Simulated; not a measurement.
# Ga2Si2Li2, r2SCAN: a self-consistent calculation at fixed positions

Program: an electronic-structure code (development build), plane waves with its own PAW datasets. The cell is a known structure type with other elements put in, at an estimated volume. It was generated, and needn't be a real material.

## Input

Lengths are in Å, energies in eV and positions fractional. Keys for the starting density, mixing and convergence are left out.

```yaml
crystal:
  lattice:
    - [4.115828, 0.0, 0.0]
    - [-2.057914, 3.564416, 0.0]
    - [0.0, 0.0, 6.686865]
  atoms:
    - { symbol: Ga, position: [0.3333, 0.6667, 0.059] }
    - { symbol: Ga, position: [0.6666, 0.3333, 0.559] }
    - { symbol: Si, position: [0.3333, 0.6667, 0.444] }
    - { symbol: Si, position: [0.6666, 0.3333, 0.944] }
    - { symbol: Li, position: [0.0, 0.0, 0.247] }
    - { symbol: Li, position: [0.0, 0.0, 0.747] }
kpoints:
  mp_grid: { grid: [5, 5, 3], shift: [0.0, 0.0, 0.0] }
magnetization:
  spin_polarized: false
scf:
  occupations: { method: fermi_dirac, width: 0.0241 }
  lower_state_search: "off"
hamiltonian:
  pseudopotentials: { kind: paw }
  xc: r2scan
basis:
  ecutwfc: 500
```

## Result

- Free energy: -9270.3182 eV per cell, -1545.0530 eV per atom (its zero depends on the PAW datasets)
- Energy extrapolated to zero smearing: -9270.3174 eV per cell
- Valence electrons: 40
- k-points at the start of the run: 24
- Spin: not polarised

Electrons near each atom are the smooth valence density's integral over a sphere (radii in Å: Ga 1.40, Si 1.40, Li 1.40). The spheres may overlap, only waves up to 11 Å⁻¹ are summed, and the values aren't ionic charges.

| Atom | Electrons |
|---|---|
| Ga 1 | 12.22 |
| Ga 2 | 12.22 |
| Si 3 | 3.38 |
| Si 4 | 3.38 |
| Li 5 | 2.76 |
| Li 6 | 2.76 |

Long-wave Fourier components of the smooth valence density, as the integral over the cell of the density times exp(-iG·r), in electrons:

| h k l | d, Å | Re | Im |
|---|---|---|---|
| 0 1 0 | 3.564 | -7.60 | 0.00 |
| 1 0 0 | 3.564 | -7.60 | 0.00 |
| 1 -1 0 | 3.564 | -7.60 | 0.00 |
| 0 0 2 | 3.343 | 12.5 | -11.3 |
| 0 1 1 | 3.145 | 6.64 | 13.1 |
| 0 1 -1 | 3.145 | -6.64 | 13.1 |
| 1 0 1 | 3.145 | -6.63 | -13.1 |
| 1 0 -1 | 3.145 | 6.64 | -13.1 |
| 1 -1 1 | 3.145 | 6.63 | 13.1 |
| 1 -1 -1 | 3.145 | -6.64 | 13.1 |
| 0 1 2 | 2.438 | -9.47 | 4.99 |
| 0 1 -2 | 2.438 | -9.47 | -4.99 |
| 1 0 2 | 2.438 | -9.48 | 4.99 |
| 1 0 -2 | 2.438 | -9.47 | -5.00 |

This state isn't known to be the ground state.
